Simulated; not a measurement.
# Tl, r2SCAN: a self-consistent calculation at fixed positions

Program: an electronic-structure code (development build), plane waves with its own PAW datasets. The system is an isolated atom, molecule or cluster in a periodic box.

## Input

Lengths are in Å, energies in eV and positions fractional. Keys for the starting density, mixing and convergence are left out.

```yaml
crystal:
  lattice:
    - [11.102218, 0.0, 0.0]
    - [0.0, 8.309463, 0.0]
    - [0.0, 0.0, 8.711065]
  atoms:
    - { symbol: Tl, position: [0.979522, 0.605079, 0.118402] }
kpoints:
  mp_grid: { grid: [1, 1, 1], shift: [0.0, 0.0, 0.0] }
magnetization:
  spin_polarized: false
scf:
  occupations: { method: fermi_dirac }
  lower_state_search: "off"
hamiltonian:
  pseudopotentials: { kind: paw }
  xc: r2scan
basis:
  ecutwfc: 500
```

## Result

- Free energy: -11456.2467 eV per cell, -11456.2467 eV per atom (its zero depends on the PAW datasets)
- Energy extrapolated to zero smearing: -11456.1333 eV per cell
- Valence electrons: 13
- k-points at the start of the run: 1
- Spin: not polarised

Electrons near each atom are the smooth valence density's integral over a sphere (radii in Å: Tl 1.40). The spheres may overlap, only waves up to 11 Å⁻¹ are summed, and the values aren't ionic charges.

| Atom | Electrons |
|---|---|
| Tl 1 | 11.14 |

Long-wave Fourier components of the smooth valence density, as its integral over the cell times exp(-iG·r), in electrons:

| h k l | d, Å | Re | Im |
|---|---|---|---|
| 1 0 0 | 11.102 | 12.1 | 1.56 |
| 0 0 1 | 8.711 | 8.76 | -8.06 |
| 0 1 0 | 8.309 | -9.34 | 7.25 |
| 1 0 1 | 6.853 | 9.15 | -6.47 |
| 1 0 -1 | 6.853 | 7.20 | 8.59 |
| 1 1 0 | 6.652 | -9.60 | 5.64 |
| 1 -1 0 | 6.652 | -7.84 | -7.90 |
| 0 1 1 | 6.013 | -1.81 | 10.8 |
| 0 1 -1 | 6.013 | -10.9 | -0.91 |
| 2 0 0 | 5.551 | 9.89 | 2.60 |
| 1 1 1 | 5.287 | -3.00 | 9.86 |
| 1 1 -1 | 5.287 | -10.1 | -2.17 |
| 1 -1 1 | 5.287 | -10.3 | -0.46 |
| 1 -1 -1 | 5.287 | -0.39 | -10.3 |

This state isn't known to be the ground state.
